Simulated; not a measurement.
# CsO2H2, PBE: a self-consistent calculation at fixed positions

Program: an electronic-structure code (development build), plane waves with its own PAW datasets. The system is an isolated atom, molecule or cluster in a periodic box.

## Input

Lengths are in Å, energies in eV and positions fractional. Keys for the starting density, mixing and convergence are left out.

```yaml
crystal:
  lattice:
    - [15.093729, 0.0, 0.0]
    - [0.0, 15.093729, 0.0]
    - [0.0, 0.0, 15.093729]
  atoms:
    - { symbol: Cs, position: [0.5, 0.5, 0.5] }
    - { symbol: O, position: [0.663346128, 0.5, 0.613318195] }
    - { symbol: H, position: [0.65243261, 0.5, 0.676705271] }
    - { symbol: O, position: [0.336653872, 0.5, 0.613318195] }
    - { symbol: H, position: [0.34756739, 0.5, 0.676705271] }
kpoints:
  mp_grid: { grid: [1, 1, 1], shift: [0.0, 0.0, 0.0] }
magnetization:
  spin_polarized: false
scf:
  occupations: { method: fermi_dirac, width: 0.0133 }
  lower_state_search: "off"
hamiltonian:
  pseudopotentials: { kind: paw }
  xc: pbe
total_charge: 1
basis:
  ecutwfc: 420
```

## Result

- Free energy: -6827.2096 eV per cell, -1365.4419 eV per atom (its zero depends on the PAW datasets)
- Energy extrapolated to zero smearing: -6827.1809 eV per cell
- Valence electrons: 22
- k-points at the start of the run: 1
- Spin: not polarised

Electrons near each atom are the smooth valence density's integral over a sphere (radii in Å: Cs 1.40, O 0.95, H 0.66). The spheres may overlap, only waves up to 11 Å⁻¹ are summed, and the values aren't ionic charges.

| Atom | Electrons |
|---|---|
| Cs 1 | 6.66 |
| O 2 | 5.49 |
| H 3 | 1.03 |
| O 4 | 5.49 |
| H 5 | 1.03 |

Long-wave Fourier components of the smooth valence density, as its integral over the cell times exp(-iG·r), in electrons:

| h k l | d, Å | Re | Im |
|---|---|---|---|
| 0 0 1 | 15.094 | -17.8 | 9.27 |
| 0 1 0 | 15.094 | -21.5 | 0.00 |
| 1 0 0 | 15.094 | -15.0 | 0.00 |
| 0 1 1 | 10.673 | 17.3 | -9.13 |
| 0 1 -1 | 10.673 | 17.3 | 9.13 |
| 1 0 1 | 10.673 | 12.6 | -4.81 |
| 1 0 -1 | 10.673 | 12.6 | 4.81 |
| 1 1 0 | 10.673 | 14.6 | 0.00 |
| 1 -1 0 | 10.673 | 14.6 | 0.00 |
| 1 1 1 | 8.714 | -12.3 | 4.74 |
| 1 1 -1 | 8.714 | -12.3 | -4.74 |
| 1 -1 1 | 8.714 | -12.3 | 4.74 |
| 1 -1 -1 | 8.714 | -12.3 | -4.74 |
| 0 0 2 | 7.547 | 7.98 | -12.8 |

This state isn't known to be the ground state.
